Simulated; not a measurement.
# O8Mo2Hg2, PBE: a self-consistent calculation at fixed positions

Program: an electronic-structure code (development build), plane waves with its own PAW datasets. The cell is a known structure type with other elements put in, at an estimated volume. It was generated, and needn't be a real material.

## Input

Lengths are in Å, energies in eV and positions fractional. Keys for the starting density, mixing and convergence are left out.

```yaml
crystal:
  lattice:
    - [3.75977, 0.0, 0.0]
    - [1.879885, -7.303101, 0.0]
    - [0.0, 0.0, -5.419788]
  atoms:
    - { symbol: O, position: [0.188, 0.624, 0.515] }
    - { symbol: O, position: [0.812, 0.376, 0.015] }
    - { symbol: O, position: [0.812, 0.376, 0.485] }
    - { symbol: O, position: [0.188, 0.624, 0.985] }
    - { symbol: Mo, position: [0.0839, 0.8322, 0.75] }
    - { symbol: Mo, position: [0.9161, 0.1678, 0.25] }
    - { symbol: Hg, position: [0.312, 0.376, 0.75] }
    - { symbol: Hg, position: [0.688, 0.624, 0.25] }
    - { symbol: O, position: [0.591, 0.818, 0.75] }
    - { symbol: O, position: [0.409, 0.182, 0.25] }
    - { symbol: O, position: [0.0, 0.0, 0.0] }
    - { symbol: O, position: [0.0, 0.0, 0.5] }
kpoints:
  mp_grid: { grid: [5, 3, 4], shift: [0.0, 0.5, 0.5] }
magnetization:
  spin_polarized: false
scf:
  occupations: { method: fermi_dirac, width: 0.1167 }
  lower_state_search: "off"
hamiltonian:
  pseudopotentials: { kind: paw }
  xc: pbe
basis:
  ecutwfc: 420
```

## Result

- Free energy: -42072.1043 eV per cell, -3506.0087 eV per atom (its zero depends on the PAW datasets)
- Energy extrapolated to zero smearing: -42072.0568 eV per cell
- Valence electrons: 116
- k-points at the start of the run: 16
- Spin: not polarised

Electrons near each atom are the smooth valence density's integral over a sphere (radii in Å: O 0.95, Mo 1.40, Hg 1.40). The spheres may overlap, only waves up to 11 Å⁻¹ are summed, and the values aren't ionic charges.

| Atom | Electrons |
|---|---|
| O 1 | 5.64 |
| O 2 | 5.64 |
| O 3 | 5.64 |
| O 4 | 5.64 |
| Mo 5 | 14.01 |
| Mo 6 | 14.01 |
| Hg 7 | 18.51 |
| Hg 8 | 18.51 |
| O 9 | 5.80 |
| O 10 | 5.80 |
| O 11 | 5.87 |
| O 12 | 5.87 |

Long-wave Fourier components of the smooth valence density, as its integral over the cell times exp(-iG·r), in electrons:

| h k l | d, Å | Re | Im |
|---|---|---|---|
| 0 1 0 | 7.303 | -14.0 | 0.00 |
| 0 1 1 | 4.352 | -6.31 | 0.00 |
| 0 1 -1 | 4.352 | 6.31 | 0.00 |
| 0 2 0 | 3.652 | -5.19 | 0.00 |
| 1 0 0 | 3.641 | 13.5 | 0.00 |
| 1 1 0 | 3.641 | 13.5 | 0.00 |
| 0 2 1 | 3.028 | -43.2 | 0.00 |
| 0 2 -1 | 3.028 | 43.2 | 0.00 |
| 1 0 1 | 3.022 | 27.5 | 0.00 |
| 1 0 -1 | 3.022 | -27.5 | 0.00 |
| 1 1 1 | 3.022 | -27.5 | 0.00 |
| 1 1 -1 | 3.022 | 27.5 | 0.00 |
| 1 2 0 | 2.976 | 16.4 | 0.00 |
| 1 -1 0 | 2.976 | 16.4 | 0.00 |

This state isn't known to be the ground state.
